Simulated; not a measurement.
# V2Cl2O2, r2SCAN: a self-consistent calculation at fixed positions

Program: an electronic-structure code (development build), plane waves with its own PAW datasets. The cell is strained, with displaced atoms. It was generated, and needn't be a real material.

## Input

Lengths are in Å, energies in eV and positions fractional. Keys for the starting density, mixing and convergence are left out.

```yaml
crystal:
  lattice:
    - [3.74086, 0.010916, -0.025321]
    - [0.00953, 3.262715, -0.01058]
    - [-0.052987, -0.025361, 7.836318]
  atoms:
    - { symbol: V, position: [0.015173, 0.502502, 0.134585] }
    - { symbol: V, position: [0.483257, 0.011027, 0.902905] }
    - { symbol: Cl, position: [0.01756, 0.007256, 0.348803] }
    - { symbol: Cl, position: [0.44678, 0.479157, 0.676527] }
    - { symbol: O, position: [0.016504, 0.982059, 0.956403] }
    - { symbol: O, position: [0.526961, 0.493908, 0.042425] }
kpoints:
  mp_grid: { grid: [5, 6, 3], shift: [0.5, 0.0, 0.5] }
magnetization:
  spin_polarized: true
scf:
  occupations: { method: fermi_dirac }
hamiltonian:
  pseudopotentials: { kind: paw }
  xc: r2scan
basis:
  ecutwfc: 500
```

## Result

- Free energy: -9146.0226 eV per cell, -1524.3371 eV per atom (its zero depends on the PAW datasets)
- Energy extrapolated to zero smearing: -9145.9918 eV per cell
- Valence electrons: 52
- k-points at the start of the run: 46
- Spin: collinear
- Total spin moment of the cell: about 4.0 μB

Electrons near each atom are the smooth valence density's integral over a sphere (radii in Å: V 1.40, Cl 1.28, O 0.95). The spheres may overlap, only waves up to 11 Å⁻¹ are summed, and the values aren't ionic charges. The spin moments are the program's own, from other spheres that don't overlap.

| Atom | Electrons | Spin moment, μB |
|---|---|---|
| V 1 | 12.47 | 1.67 |
| V 2 | 12.99 | 1.29 |
| Cl 3 | 6.30 | 0.00 |
| Cl 4 | 6.28 | 0.01 |
| O 5 | 5.82 | -0.01 |
| O 6 | 5.85 | 0.00 |

Long-wave Fourier components of the smooth valence density, as its integral over the cell times exp(-iG·r), in electrons:

| h k l | d, Å | Re | Im |
|---|---|---|---|
| 0 0 1 | 7.836 | 22.2 | -1.50 |
| 0 0 2 | 3.918 | 6.52 | 0.18 |
| 1 0 0 | 3.741 | 0.32 | -3.53 |
| 1 0 -1 | 3.393 | -3.06 | 15.8 |
| 1 0 1 | 3.358 | -0.84 | -16.0 |
| 0 1 0 | 3.263 | -0.06 | -0.82 |
| 0 1 -1 | 3.019 | 0.18 | -6.96 |
| 0 1 1 | 3.005 | 1.25 | 7.43 |
| 1 0 -2 | 2.724 | -3.06 | 6.34 |
| 1 0 2 | 2.687 | -2.66 | -4.76 |
| 0 0 3 | 2.612 | 3.04 | 1.68 |
| 0 1 -2 | 2.515 | 3.85 | -22.1 |
| 0 1 2 | 2.499 | 4.07 | 22.6 |
| 1 1 0 | 2.466 | -1.75 | 0.77 |

This state isn't known to be the ground state.
